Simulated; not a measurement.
# SrO, a composed functional: a self-consistent calculation at fixed positions

Program: an electronic-structure code (development build), plane waves with its own PAW datasets. The cell is a known structure type with other elements put in, then strained and with its atoms displaced. It was generated, and needn't be a real material.

## Input

Lengths are in Å, energies in eV and positions fractional. Keys for the starting density, mixing and convergence are left out.

```yaml
crystal:
  lattice:
    - [-0.009837, 2.602682, 2.587777]
    - [2.607926, -0.024886, 2.602826]
    - [2.622628, 2.632432, -0.039588]
  atoms:
    - { symbol: Sr, position: [0.89684, 0.060171, 0.037707] }
    - { symbol: O, position: [0.522152, 0.418978, 0.460072] }
kpoints:
  mp_grid: { grid: [6, 6, 6], shift: [0.5, 0.0, 0.0] }
magnetization:
  spin_polarized: false
scf:
  occupations: { method: fermi_dirac }
  lower_state_search: "off"
hamiltonian:
  pseudopotentials: { kind: paw }
  xc: { exchange: { rpbe: 0.26, pbe: 0.74 }, correlation: pbe }
basis:
  ecutwfc: 420
```

## Result

- Free energy: -4116.1877 eV per cell, -2058.0939 eV per atom (its zero depends on the PAW datasets)
- Energy extrapolated to zero smearing: -4116.1877 eV per cell
- Valence electrons: 16
- k-points at the start of the run: 108
- Spin: not polarised

Electrons near each atom are the smooth valence density's integral over a sphere (radii in Å: Sr 1.40, O 0.95). The spheres may overlap, only waves up to 11 Å⁻¹ are summed, and the values aren't ionic charges.

| Atom | Electrons |
|---|---|
| Sr 1 | 8.33 |
| O 2 | 5.67 |

Long-wave Fourier components of the smooth valence density, as its integral over the cell times exp(-iG·r), in electrons:

| h k l | d, Å | Re | Im |
|---|---|---|---|
| 0 0 1 | 3.060 | 0.14 | -2.27 |
| 0 1 0 | 3.037 | 0.38 | -4.02 |
| 1 0 0 | 3.014 | -0.80 | 3.49 |
| 1 1 1 | 2.999 | 0.94 | -2.51 |
| 1 0 1 | 2.630 | 7.82 | 2.05 |
| 0 1 1 | 2.620 | 6.25 | 0.68 |
| 1 1 0 | 2.615 | 7.69 | 2.56 |
| 0 1 -1 | 1.874 | 4.52 | 0.42 |
| 1 0 -1 | 1.859 | 3.65 | 0.40 |
| 1 1 2 | 1.858 | 3.52 | 1.69 |
| 1 -1 0 | 1.854 | 3.09 | -0.04 |
| 1 2 1 | 1.842 | 2.82 | 1.79 |
| 2 1 1 | 1.835 | 3.71 | 2.34 |
| 1 0 2 | 1.596 | -0.82 | -0.50 |

This state isn't known to be the ground state.
